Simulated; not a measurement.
# Pb2O2Yb6, PBE +U: a self-consistent calculation at fixed positions

Program: an electronic-structure code (development build), plane waves with its own PAW datasets. The cell matches entry 1535983 of the Crystallography Open Database, at 0.967 times its volume per atom.

## Input

Lengths are in Å, energies in eV and positions fractional. Keys for the starting density, mixing and convergence are left out.

```yaml
crystal:
  lattice:
    - [4.80486508, 0.0, 4.80486508]
    - [0.0, 4.80486508, 0.0]
    - [4.80486508, 0.0, -4.80486508]
  atoms:
    - { symbol: Pb, position: [0.0, 0.0, 0.0] }
    - { symbol: Pb, position: [0.5, 0.0, 0.5] }
    - { symbol: O, position: [0.0, 0.5, 0.5] }
    - { symbol: O, position: [0.5, 0.5, 0.0] }
    - { symbol: Yb, position: [0.25, 0.5, 0.75] }
    - { symbol: Yb, position: [0.75, 0.5, 0.25] }
    - { symbol: Yb, position: [0.0, 0.0, 0.5] }
    - { symbol: Yb, position: [0.5, 0.0, 0.0] }
    - { symbol: Yb, position: [0.25, 0.5, 0.25] }
    - { symbol: Yb, position: [0.75, 0.5, 0.75] }
kpoints:
  mp_grid: { grid: [3, 4, 3], shift: [0.5, 0.0, 0.5] }
magnetization:
  spin_polarized: true
scf:
  occupations: { method: fermi_dirac }
hamiltonian:
  pseudopotentials: { kind: paw }
  xc: pbe
  hubbard:
    projectors: all-electron-ortho-atomic
    sites: [{ species: Yb, l: f, u_eff: 3.88 }]
basis:
  ecutwfc: 420
```

## Result

- Free energy: -107725.5173 eV per cell, -10772.5517 eV per atom (its zero depends on the PAW datasets)
- Energy extrapolated to zero smearing: -107725.4896 eV per cell
- Valence electrons: 184
- k-points at the start of the run: 9
- Spin: collinear, with every site's spin moment under 0.01 μB

Electrons near each atom are the smooth valence density's integral over a sphere (radii in Å: Pb 1.40, O 0.95, Yb 1.40). The spheres may overlap, only waves up to 11 Å⁻¹ are summed, and the values aren't ionic charges.

| Atom | Electrons |
|---|---|
| Pb 1 | 12.21 |
| Pb 2 | 12.21 |
| O 3 | 5.68 |
| O 4 | 5.68 |
| Yb 5 | 22.20 |
| Yb 6 | 22.20 |
| Yb 7 | 22.20 |
| Yb 8 | 22.20 |
| Yb 9 | 22.20 |
| Yb 10 | 22.20 |

Long-wave Fourier components of the smooth valence density, as its integral over the cell times exp(-iG·r), in electrons:

| h k l | d, Å | Re | Im |
|---|---|---|---|
| 0 1 0 | 4.805 | -29.6 | 0.00 |
| 1 0 1 | 4.805 | -29.6 | 0.00 |
| 1 0 -1 | 4.805 | -29.6 | 0.00 |
| 0 0 2 | 3.398 | -8.69 | 0.00 |
| 1 1 1 | 3.398 | -8.69 | 0.00 |
| 1 1 -1 | 3.398 | -8.69 | 0.00 |
| 1 -1 1 | 3.398 | -8.69 | 0.00 |
| 1 -1 -1 | 3.398 | -8.69 | 0.00 |
| 2 0 0 | 3.398 | -8.69 | 0.00 |
| 0 1 2 | 2.774 | 99.6 | 0.00 |
| 0 1 -2 | 2.774 | 99.6 | 0.00 |
| 2 1 0 | 2.774 | 99.6 | 0.00 |
| 2 -1 0 | 2.774 | 99.6 | 0.00 |
| 0 2 0 | 2.402 | 104 | 0.00 |

This state isn't known to be the ground state.
